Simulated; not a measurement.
# Te4La2I4, a composed functional: a self-consistent calculation at fixed positions

Program: an electronic-structure code (development build), plane waves with its own PAW datasets. The cell is a known structure type with other elements put in, then strained and with its atoms displaced. It was generated, and needn't be a real material.

## Input

Lengths are in Å, energies in eV and positions fractional. Keys for the starting density, mixing and convergence are left out.

```yaml
crystal:
  lattice:
    - [7.935745, -0.073532, 0.064115]
    - [4.036844, -7.132334, 0.147402]
    - [2.850403, 0.088899, -7.004283]
  atoms:
    - { symbol: Te, position: [0.161872, 0.978951, 0.667236] }
    - { symbol: Te, position: [0.873732, 0.982363, 0.348318] }
    - { symbol: La, position: [0.173389, 0.719092, 0.984232] }
    - { symbol: La, position: [0.841805, 0.289428, 0.995654] }
    - { symbol: Te, position: [0.649433, 0.989854, 0.146783] }
    - { symbol: Te, position: [0.350914, 0.995499, 0.886238] }
    - { symbol: I, position: [0.430127, 0.578708, 0.270404] }
    - { symbol: I, position: [0.991781, 0.578395, 0.742932] }
    - { symbol: I, position: [0.542297, 0.413274, 0.740932] }
    - { symbol: I, position: [0.045398, 0.411367, 0.243991] }
kpoints:
  mp_grid: { grid: [3, 3, 3], shift: [0.0, 0.5, 0.0] }
magnetization:
  spin_polarized: false
scf:
  occupations: { method: fermi_dirac }
  lower_state_search: "off"
hamiltonian:
  pseudopotentials: { kind: paw }
  xc: { exchange: rpbe, correlation: pbe }
basis:
  ecutwfc: 420
```

## Result

- Free energy: -70571.5182 eV per cell, -7057.1518 eV per atom (its zero depends on the PAW datasets)
- Energy extrapolated to zero smearing: -70571.3814 eV per cell
- Valence electrons: 154
- k-points at the start of the run: 14
- Spin: not polarised

Electrons near each atom are the smooth valence density's integral over a sphere (radii in Å: Te 1.40, La 1.40, I 1.40). The spheres may overlap, only waves up to 11 Å⁻¹ are summed, and the values aren't ionic charges.

| Atom | Electrons |
|---|---|
| Te 1 | 14.18 |
| Te 2 | 14.08 |
| La 3 | 8.32 |
| La 4 | 8.17 |
| Te 5 | 14.03 |
| Te 6 | 14.10 |
| I 7 | 15.15 |
| I 8 | 15.11 |
| I 9 | 15.18 |
| I 10 | 15.09 |

Long-wave Fourier components of the smooth valence density, as its integral over the cell times exp(-iG·r), in electrons:

| h k l | d, Å | Re | Im |
|---|---|---|---|
| 0 1 0 | 7.092 | -0.14 | 3.39 |
| 0 0 1 | 7.024 | 18.6 | -0.06 |
| 1 1 0 | 6.622 | 14.4 | 4.20 |
| 1 0 0 | 6.463 | 10.5 | -8.27 |
| 1 0 1 | 5.845 | 10.1 | -1.92 |
| 1 1 1 | 5.829 | 7.09 | -0.80 |
| 0 1 -1 | 5.074 | 3.59 | -0.27 |
| 0 1 1 | 4.911 | 2.35 | -3.20 |
| 1 1 -1 | 4.199 | -26.4 | -6.94 |
| 1 0 -1 | 4.112 | -25.7 | -0.98 |
| 1 2 0 | 4.035 | -12.5 | -1.81 |
| 1 -1 0 | 3.927 | -13.4 | 1.39 |
| 2 1 1 | 3.913 | 5.31 | -2.38 |
| 1 -1 1 | 3.811 | 33.8 | -4.51 |

This state isn't known to be the ground state.
